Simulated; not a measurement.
# HgIn, PBE: a self-consistent calculation at fixed positions

Program: an electronic-structure code (development build), plane waves with its own PAW datasets. The cell is a known structure type with other elements put in, at an estimated volume. It was generated, and needn't be a real material.

## Input

Lengths are in Å, energies in eV and positions fractional. Keys for the starting density, mixing and convergence are left out.

```yaml
crystal:
  lattice:
    - [3.83431, 0.0, 0.0]
    - [0.0, 3.83431, 0.0]
    - [0.0, 0.0, 3.83431]
  atoms:
    - { symbol: Hg, position: [0.0, 0.0, 0.0] }
    - { symbol: In, position: [0.5, 0.5, 0.5] }
kpoints:
  mp_grid: { grid: [5, 5, 5], shift: [0.0, 0.0, 0.0] }
magnetization:
  spin_polarized: false
scf:
  occupations: { method: fermi_dirac }
  lower_state_search: "off"
hamiltonian:
  pseudopotentials: { kind: paw }
  xc: pbe
basis:
  ecutwfc: 420
```

## Result

- Free energy: -19411.2527 eV per cell, -9705.6264 eV per atom (its zero depends on the PAW datasets)
- Energy extrapolated to zero smearing: -19411.2281 eV per cell
- Valence electrons: 33
- k-points at the start of the run: 10
- Spin: not polarised

Electrons near each atom are the smooth valence density's integral over a sphere (radii in Å: Hg 1.40, In 1.40). The spheres may overlap, only waves up to 11 Å⁻¹ are summed, and the values aren't ionic charges.

| Atom | Electrons |
|---|---|
| Hg 1 | 18.51 |
| In 2 | 11.27 |

Long-wave Fourier components of the smooth valence density, as the integral over the cell of the density times exp(-iG·r), in electrons:

| h k l | d, Å | Re | Im |
|---|---|---|---|
| 0 0 1 | 3.834 | 5.78 | 0.00 |
| 0 1 0 | 3.834 | 5.78 | 0.00 |
| 1 0 0 | 3.834 | 5.78 | 0.00 |
| 0 1 1 | 2.711 | 18.2 | 0.00 |
| 0 1 -1 | 2.711 | 18.2 | 0.00 |
| 1 0 1 | 2.711 | 18.2 | 0.00 |
| 1 0 -1 | 2.711 | 18.2 | 0.00 |
| 1 1 0 | 2.711 | 18.2 | 0.00 |
| 1 -1 0 | 2.711 | 18.2 | 0.00 |
| 1 1 1 | 2.214 | 3.54 | 0.00 |
| 1 1 -1 | 2.214 | 3.54 | 0.00 |
| 1 -1 1 | 2.214 | 3.54 | 0.00 |
| 1 -1 -1 | 2.214 | 3.54 | 0.00 |
| 0 0 2 | 1.917 | 11.7 | 0.00 |

This state isn't known to be the ground state.
